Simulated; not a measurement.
# Tl2Bi2S4, r2SCAN: a self-consistent calculation at fixed positions

Program: an electronic-structure code (development build), plane waves with its own PAW datasets. The cell is strained, with displaced atoms. It was generated, and needn't be a real material.

## Input

Lengths are in Å, energies in eV and positions fractional. Keys for the starting density, mixing and convergence are left out.

```yaml
crystal:
  lattice:
    - [6.006233, 3.484097, -0.017613]
    - [-2.002634, 3.485061, 0.04109]
    - [1.949937, 1.215548, 7.143436]
  atoms:
    - { symbol: Tl, position: [0.003174, 0.522169, 0.500978] }
    - { symbol: Tl, position: [0.498579, 0.011045, 0.502177] }
    - { symbol: Bi, position: [0.987367, 0.004647, 0.995519] }
    - { symbol: Bi, position: [0.501219, 0.485856, 0.982946] }
    - { symbol: S, position: [0.225933, 0.525341, 0.817867] }
    - { symbol: S, position: [0.756709, 0.97055, 0.781712] }
    - { symbol: S, position: [0.25783, 0.9929, 0.230964] }
    - { symbol: S, position: [0.759768, 0.526744, 0.22467] }
kpoints:
  mp_grid: { grid: [3, 5, 3], shift: [0.5, 0.0, 0.5] }
magnetization:
  spin_polarized: false
scf:
  occupations: { method: fermi_dirac }
  lower_state_search: "off"
hamiltonian:
  pseudopotentials: { kind: paw }
  xc: r2scan
basis:
  ecutwfc: 500
```

## Result

- Free energy: -51365.7506 eV per cell, -6420.7188 eV per atom (its zero depends on the PAW datasets)
- Energy extrapolated to zero smearing: -51365.7501 eV per cell
- Valence electrons: 80
- k-points at the start of the run: 23
- Spin: not polarised

Electrons near each atom are the smooth valence density's integral over a sphere (radii in Å: Tl 1.40, Bi 1.40, S 1.32). The spheres may overlap, only waves up to 11 Å⁻¹ are summed, and the values aren't ionic charges.

| Atom | Electrons |
|---|---|
| Tl 1 | 11.22 |
| Tl 2 | 11.20 |
| Bi 3 | 12.73 |
| Bi 4 | 12.67 |
| S 5 | 5.40 |
| S 6 | 5.36 |
| S 7 | 5.26 |
| S 8 | 5.30 |

Long-wave Fourier components of the smooth valence density, as the integral over the cell of the density times exp(-iG·r), in electrons:

| h k l | d, Å | Re | Im |
|---|---|---|---|
| 0 0 1 | 7.148 | 7.84 | 1.42 |
| 1 0 0 | 6.616 | 1.02 | 0.81 |
| 1 0 1 | 5.815 | -0.07 | 0.30 |
| 1 0 -1 | 4.254 | 0.71 | 0.70 |
| 0 1 0 | 4.019 | 0.11 | 1.55 |
| 1 0 2 | 3.641 | 1.11 | -1.21 |
| 0 0 2 | 3.574 | 22.5 | 4.07 |
| 0 1 1 | 3.534 | -1.11 | -1.64 |
| 0 1 -1 | 3.473 | -0.52 | -0.66 |
| 1 -1 0 | 3.438 | 1.76 | -1.63 |
| 1 1 0 | 3.431 | 0.88 | 2.91 |
| 2 0 1 | 3.424 | 0.31 | 2.88 |
| 1 1 1 | 3.329 | 20.2 | 1.80 |
| 2 0 0 | 3.308 | 20.2 | 1.09 |

This state isn't known to be the ground state.
